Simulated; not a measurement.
# MgC, a composed functional: a self-consistent calculation at fixed positions

Program: an electronic-structure code (development build), plane waves with its own PAW datasets. The cell is a known structure type with other elements put in, at an estimated volume. It was generated, and needn't be a real material.

## Input

Lengths are in Å, energies in eV and positions fractional. Keys for the starting density, mixing and convergence are left out.

```yaml
crystal:
  lattice:
    - [0.0, 2.066564, 2.066564]
    - [2.066564, 0.0, 2.066564]
    - [2.066564, 2.066564, 0.0]
  atoms:
    - { symbol: Mg, position: [0.0, 0.0, 0.0] }
    - { symbol: C, position: [0.5, 0.5, 0.5] }
kpoints:
  mp_grid: { grid: [7, 7, 7], shift: [0.0, 0.0, 0.0] }
magnetization:
  spin_polarized: false
scf:
  occupations: { method: fermi_dirac }
  lower_state_search: "off"
hamiltonian:
  pseudopotentials: { kind: paw }
  xc: { exchange: slater, correlation: pbe }
basis:
  ecutwfc: 420
```

## Result

- Free energy: -2123.8520 eV per cell, -1061.9260 eV per atom (its zero depends on the PAW datasets)
- Energy extrapolated to zero smearing: -2123.8256 eV per cell
- Valence electrons: 14
- k-points at the start of the run: 20
- Spin: not polarised

Electrons near each atom are the smooth valence density's integral over a sphere (radii in Å: Mg 1.40, C 1.06). The spheres may overlap, only waves up to 11 Å⁻¹ are summed, and the values aren't ionic charges.

| Atom | Electrons |
|---|---|
| Mg 1 | 10.45 |
| C 2 | 3.68 |

Long-wave Fourier components of the smooth valence density, as its integral over the cell times exp(-iG·r), in electrons:

| h k l | d, Å | Re | Im |
|---|---|---|---|
| 0 0 1 | 2.386 | 4.69 | 0.00 |
| 0 1 0 | 2.386 | 4.69 | 0.00 |
| 1 0 0 | 2.386 | 4.69 | 0.00 |
| 1 1 1 | 2.386 | 4.69 | 0.00 |
| 0 1 1 | 2.067 | 7.08 | 0.00 |
| 1 0 1 | 2.067 | 7.08 | 0.00 |
| 1 1 0 | 2.067 | 7.08 | 0.00 |
| 1 2 1 | 1.461 | 4.80 | 0.00 |
| 2 1 1 | 1.461 | 4.80 | 0.00 |
| 0 1 -1 | 1.461 | 4.80 | 0.00 |
| 1 0 -1 | 1.461 | 4.80 | 0.00 |
| 1 1 2 | 1.461 | 4.80 | 0.00 |
| 1 -1 0 | 1.461 | 4.80 | 0.00 |
| 0 1 2 | 1.246 | 3.46 | 0.00 |

This state isn't known to be the ground state.
